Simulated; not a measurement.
# NaNi2S4Sb, r2SCAN: a self-consistent calculation at fixed positions

Program: an electronic-structure code (development build), plane waves with its own PAW datasets. The cell is a known structure type with other elements put in, then strained and with its atoms displaced. It was generated, and needn't be a real material.

## Input

Lengths are in Å, energies in eV and positions fractional. Keys for the starting density, mixing and convergence are left out.

```yaml
crystal:
  lattice:
    - [-3.217803, 3.13151, 3.860156]
    - [3.193749, -3.060818, 3.782836]
    - [3.352002, 3.195017, -3.802466]
  atoms:
    - { symbol: Na, position: [0.004094, 0.015045, 0.015707] }
    - { symbol: Ni, position: [0.752875, 0.272688, 0.520025] }
    - { symbol: Ni, position: [0.274142, 0.746918, 0.504258] }
    - { symbol: S, position: [0.869116, 0.470129, 0.010361] }
    - { symbol: S, position: [0.551774, 0.557725, 0.398133] }
    - { symbol: S, position: [0.469186, 0.868854, 0.002501] }
    - { symbol: S, position: [0.122748, 0.118144, 0.57954] }
    - { symbol: Sb, position: [0.484816, 0.474507, 0.977636] }
kpoints:
  mp_grid: { grid: [4, 4, 4], shift: [0.0, 0.5, 0.0] }
magnetization:
  spin_polarized: false
scf:
  occupations: { method: gaussian, width: 0.0112 }
  lower_state_search: "off"
hamiltonian:
  pseudopotentials: { kind: paw }
  xc: r2scan
basis:
  ecutwfc: 500
```

## Result

- Free energy: -23302.7180 eV per cell, -2912.8398 eV per atom (its zero depends on the PAW datasets)
- Energy extrapolated to zero smearing: -23302.7180 eV per cell
- Valence electrons: 84
- k-points at the start of the run: 32
- Spin: not polarised

Electrons near each atom are the smooth valence density's integral over a sphere (radii in Å: Na 1.40, Ni 1.38, S 1.32, Sb 1.40). The spheres may overlap, only waves up to 11 Å⁻¹ are summed, and the values aren't ionic charges.

| Atom | Electrons |
|---|---|
| Na 1 | 8.20 |
| Ni 2 | 17.38 |
| Ni 3 | 17.46 |
| S 4 | 5.54 |
| S 5 | 5.57 |
| S 6 | 5.47 |
| S 7 | 5.50 |
| Sb 8 | 13.74 |

Long-wave Fourier components of the smooth valence density, as its integral over the cell times exp(-iG·r), in electrons:

| h k l | d, Å | Re | Im |
|---|---|---|---|
| 1 0 -1 | 4.986 | -3.65 | 1.14 |
| 0 1 0 | 4.953 | -8.74 | -1.42 |
| 1 0 0 | 4.916 | -8.45 | -0.40 |
| 0 1 -1 | 4.827 | -6.14 | -0.63 |
| 0 0 1 | 4.644 | -11.2 | 2.42 |
| 1 -1 0 | 4.454 | -10.7 | 0.55 |
| 1 1 -1 | 3.821 | -18.6 | 3.37 |
| 1 -1 -1 | 3.271 | 33.8 | 0.90 |
| 1 -1 1 | 3.161 | 34.2 | -2.47 |
| 1 1 0 | 2.963 | 41.1 | -11.2 |
| 1 1 -2 | 2.938 | 40.9 | -7.64 |
| 2 0 -1 | 2.926 | 41.4 | 6.37 |
| 0 2 -1 | 2.875 | 41.4 | 7.59 |
| 0 1 1 | 2.759 | 2.61 | 0.17 |

This state isn't known to be the ground state.
